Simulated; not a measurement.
# Os4Th2, PBE: a self-consistent calculation at fixed positions

Program: an electronic-structure code (development build), plane waves with its own PAW datasets. The cell is disordered. It was generated, and needn't be a real material.

## Input

Lengths are in Å, energies in eV and positions fractional. Keys for the starting density, mixing and convergence are left out.

```yaml
crystal:
  lattice:
    - [5.110834, -0.726712, -0.487041]
    - [0.618992, 4.78984, -0.481592]
    - [-0.660205, -0.641441, 5.036339]
  atoms:
    - { symbol: Os, position: [0.843471, 0.433793, 0.768507] }
    - { symbol: Os, position: [0.401925, 0.733988, 0.968246] }
    - { symbol: Os, position: [0.513807, 0.097126, 0.413218] }
    - { symbol: Os, position: [0.342442, 0.203714, 0.847544] }
    - { symbol: Th, position: [0.905225, 0.009039, 0.071308] }
    - { symbol: Th, position: [0.216328, 0.588785, 0.39922] }
kpoints:
  mp_grid: { grid: [4, 4, 4], shift: [0.5, 0.5, 0.5] }
magnetization:
  spin_polarized: false
scf:
  occupations: { method: fermi_dirac }
  lower_state_search: "off"
hamiltonian:
  pseudopotentials: { kind: paw }
  xc: pbe
basis:
  ecutwfc: 420
```

## Result

- Free energy: -72002.8187 eV per cell, -12000.4698 eV per atom (its zero depends on the PAW datasets)
- Energy extrapolated to zero smearing: -72002.7149 eV per cell
- Valence electrons: 88
- k-points at the start of the run: 32
- Spin: not polarised

Electrons near each atom are the smooth valence density's integral over a sphere (radii in Å: Os 1.40, Th 1.40). The spheres may overlap, only waves up to 11 Å⁻¹ are summed, and the values aren't ionic charges.

| Atom | Electrons |
|---|---|
| Os 1 | 14.92 |
| Os 2 | 15.34 |
| Os 3 | 15.20 |
| Os 4 | 15.08 |
| Th 5 | 8.91 |
| Th 6 | 8.87 |

Long-wave Fourier components of the smooth valence density, as its integral over the cell times exp(-iG·r), in electrons:

| h k l | d, Å | Re | Im |
|---|---|---|---|
| 1 0 0 | 5.071 | -15.3 | -9.71 |
| 0 0 1 | 4.864 | 11.2 | 11.2 |
| 0 1 0 | 4.708 | 2.23 | -8.33 |
| 1 0 -1 | 3.946 | 3.22 | -6.18 |
| 0 1 -1 | 3.888 | -8.42 | 19.2 |
| 1 -1 0 | 3.547 | -16.0 | -2.94 |
| 1 1 0 | 3.361 | -6.79 | -1.40 |
| 1 1 -1 | 3.286 | -6.20 | -6.78 |
| 1 0 1 | 3.193 | -0.66 | -1.77 |
| 0 1 1 | 3.034 | 6.81 | -3.80 |
| 1 -1 1 | 2.918 | 18.1 | 7.30 |
| 1 -1 -1 | 2.816 | 0.26 | 5.95 |
| 2 0 0 | 2.535 | 2.41 | 20.8 |
| 2 0 -1 | 2.470 | 10.5 | 22.3 |

This state isn't known to be the ground state.
